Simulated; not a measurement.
# CrYb3O, r2SCAN: a self-consistent calculation at fixed positions

Program: an electronic-structure code (development build), plane waves with its own PAW datasets. The cell is a known structure type with other elements put in, at an estimated volume. It was generated, and needn't be a real material.

## Input

Lengths are in Å, energies in eV and positions fractional. Keys for the starting density, mixing and convergence are left out.

```yaml
crystal:
  lattice:
    - [4.47685408, 0.0, 0.0]
    - [0.0, 4.47685408, 0.0]
    - [0.0, 0.0, 4.47685408]
  atoms:
    - { symbol: Cr, position: [0.5, 0.5, 0.5] }
    - { symbol: Yb, position: [0.5, 0.0, 0.0] }
    - { symbol: Yb, position: [0.0, 0.5, 0.0] }
    - { symbol: Yb, position: [0.0, 0.0, 0.5] }
    - { symbol: O, position: [0.0, 0.0, 0.0] }
kpoints:
  mp_grid: { grid: [4, 4, 4], shift: [0.5, 0.5, 0.5] }
magnetization:
  spin_polarized: false
scf:
  occupations: { method: gaussian, width: 0.1438 }
  lower_state_search: standard
hamiltonian:
  pseudopotentials: { kind: paw }
  xc: r2scan
basis:
  ecutwfc: 500
```

## Result

- Free energy: -45369.1983 eV per cell, -9073.8397 eV per atom (its zero depends on the PAW datasets)
- Energy extrapolated to zero smearing: -45369.1243 eV per cell
- Valence electrons: 92
- k-points at the start of the run: 4
- Spin: not polarised

Electrons near each atom are the smooth valence density's integral over a sphere (radii in Å: Cr 1.40, Yb 1.40, O 0.95). The spheres may overlap, only waves up to 11 Å⁻¹ are summed, and the values aren't ionic charges.

| Atom | Electrons |
|---|---|
| Cr 1 | 13.11 |
| Yb 2 | 22.34 |
| Yb 3 | 22.34 |
| Yb 4 | 22.34 |
| O 5 | 5.89 |

Long-wave Fourier components of the smooth valence density, as its integral over the cell times exp(-iG·r), in electrons:

| h k l | d, Å | Re | Im |
|---|---|---|---|
| 0 0 1 | 4.477 | 13.4 | 0.00 |
| 0 1 0 | 4.477 | 13.4 | 0.00 |
| 1 0 0 | 4.477 | 13.4 | 0.00 |
| 0 1 1 | 3.166 | -2.67 | 0.00 |
| 0 1 -1 | 3.166 | -2.67 | 0.00 |
| 1 0 1 | 3.166 | -2.67 | 0.00 |
| 1 0 -1 | 3.166 | -2.67 | 0.00 |
| 1 1 0 | 3.166 | -2.67 | 0.00 |
| 1 -1 0 | 3.166 | -2.67 | 0.00 |
| 1 1 1 | 2.585 | -48.9 | 0.00 |
| 1 1 -1 | 2.585 | -48.9 | 0.00 |
| 1 -1 1 | 2.585 | -48.9 | 0.00 |
| 1 -1 -1 | 2.585 | -48.9 | 0.00 |
| 0 0 2 | 2.238 | 50.8 | 0.00 |

This state isn't known to be the ground state.
